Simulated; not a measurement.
# Cu2Mg4, r2SCAN: a self-consistent calculation at fixed positions

Program: an electronic-structure code (development build), plane waves with its own PAW datasets. The cell is disordered. It was generated, and needn't be a real material.

## Input

Lengths are in Å, energies in eV and positions fractional. Keys for the starting density, mixing and convergence are left out.

```yaml
crystal:
  lattice:
    - [4.952173, -0.559377, 0.72566]
    - [-0.940452, 5.440531, -0.885957]
    - [0.62427, -0.415508, 4.634051]
  atoms:
    - { symbol: Cu, position: [0.403569, 0.731635, 0.353188] }
    - { symbol: Cu, position: [0.951067, 0.049209, 0.510179] }
    - { symbol: Mg, position: [0.79914, 0.564328, 0.609999] }
    - { symbol: Mg, position: [0.717161, 0.163717, 0.122058] }
    - { symbol: Mg, position: [0.219513, 0.001277, 0.913153] }
    - { symbol: Mg, position: [0.214292, 0.489491, 0.83798] }
kpoints:
  mp_grid: { grid: [4, 4, 4], shift: [0.0, 0.5, 0.0] }
magnetization:
  spin_polarized: false
scf:
  occupations: { method: fermi_dirac }
  lower_state_search: "off"
hamiltonian:
  pseudopotentials: { kind: paw }
  xc: r2scan
basis:
  ecutwfc: 500
```

## Result

- Free energy: -20965.8630 eV per cell, -3494.3105 eV per atom (its zero depends on the PAW datasets)
- Energy extrapolated to zero smearing: -20965.8201 eV per cell
- Valence electrons: 78
- k-points at the start of the run: 32
- Spin: not polarised

Electrons near each atom are the smooth valence density's integral over a sphere (radii in Å: Cu 1.40, Mg 1.40). The spheres may overlap, only waves up to 11 Å⁻¹ are summed, and the values aren't ionic charges.

| Atom | Electrons |
|---|---|
| Cu 1 | 18.28 |
| Cu 2 | 18.37 |
| Mg 3 | 8.90 |
| Mg 4 | 8.97 |
| Mg 5 | 8.99 |
| Mg 6 | 9.03 |

Long-wave Fourier components of the smooth valence density, as its integral over the cell times exp(-iG·r), in electrons:

| h k l | d, Å | Re | Im |
|---|---|---|---|
| 0 1 0 | 5.235 | 11.0 | 7.29 |
| 1 0 0 | 4.690 | 6.54 | -4.76 |
| 0 0 1 | 4.414 | -15.8 | -1.43 |
| 1 -1 0 | 4.002 | -0.81 | 18.6 |
| 0 1 -1 | 3.761 | -9.92 | -4.73 |
| 1 -1 1 | 3.646 | 1.14 | -0.27 |
| 1 0 1 | 3.643 | -4.57 | 6.20 |
| 1 1 0 | 3.140 | 24.6 | -11.9 |
| 0 1 1 | 3.087 | 3.45 | -18.1 |
| 1 0 -1 | 2.908 | -10.2 | -23.6 |
| 0 2 0 | 2.618 | 12.4 | -20.9 |
| 1 -2 1 | 2.599 | -9.86 | -36.9 |
| 1 1 1 | 2.595 | -15.8 | -2.33 |
| 1 -1 -1 | 2.562 | -23.8 | -20.6 |

This state isn't known to be the ground state.
